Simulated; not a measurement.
# Si2Eu, PBE: a self-consistent calculation at fixed positions

Program: an electronic-structure code (development build), plane waves with its own PAW datasets. The cell is a slab in vacuum. It was generated, and needn't be a real material.

## Input

Lengths are in Å, energies in eV and positions fractional. Keys for the starting density, mixing and convergence are left out.

```yaml
crystal:
  lattice:
    - [4.033712, 0.0, 0.0]
    - [2.019912, 3.488157, 0.0]
    - [0.0, 0.0, 16.314592]
  atoms:
    - { symbol: Si, position: [0.311762, 0.324119, 0.061645] }
    - { symbol: Si, position: [0.665974, 0.677956, 0.0679] }
    - { symbol: Eu, position: [0.992306, 0.019532, 0.198091] }
kpoints:
  mp_grid: { grid: [5, 5, 1], shift: [0.5, 0.0, 0.0] }
magnetization:
  spin_polarized: false
scf:
  occupations: { method: fermi_dirac }
  lower_state_search: "off"
hamiltonian:
  pseudopotentials: { kind: paw }
  xc: pbe
basis:
  ecutwfc: 420
```

## Result

- Free energy: -10030.7061 eV per cell, -3343.5687 eV per atom (its zero depends on the PAW datasets)
- Energy extrapolated to zero smearing: -10030.2563 eV per cell
- Valence electrons: 25
- k-points at the start of the run: 13
- Spin: not polarised

Electrons near each atom are the smooth valence density's integral over a sphere (radii in Å: Si 1.40, Eu 1.40). The spheres may overlap, only waves up to 11 Å⁻¹ are summed, and the values aren't ionic charges.

| Atom | Electrons |
|---|---|
| Si 1 | 3.47 |
| Si 2 | 3.49 |
| Eu 3 | 14.73 |

Long-wave Fourier components of the smooth valence density, as its integral over the cell times exp(-iG·r), in electrons:

| h k l | d, Å | Re | Im |
|---|---|---|---|
| 0 0 1 | 16.315 | 12.4 | -18.7 |
| 0 0 2 | 8.157 | -7.57 | -14.3 |
| 0 0 3 | 5.438 | -9.76 | 2.55 |
| 0 0 4 | 4.079 | 2.74 | 7.88 |
| 1 1 0 | 3.493 | 8.83 | -0.94 |
| 1 0 0 | 3.491 | 9.38 | 0.43 |
| 0 1 0 | 3.488 | 9.32 | -1.31 |
| 1 1 1 | 3.416 | 0.92 | -9.62 |
| 1 1 -1 | 3.416 | 2.62 | 8.92 |
| 1 0 1 | 3.413 | 2.74 | -9.42 |
| 1 0 -1 | 3.413 | 1.74 | 9.54 |
| 0 1 1 | 3.411 | 1.05 | -9.85 |
| 0 1 -1 | 3.411 | 3.40 | 8.98 |
| 0 0 5 | 3.263 | 9.24 | -1.49 |

This state isn't known to be the ground state.
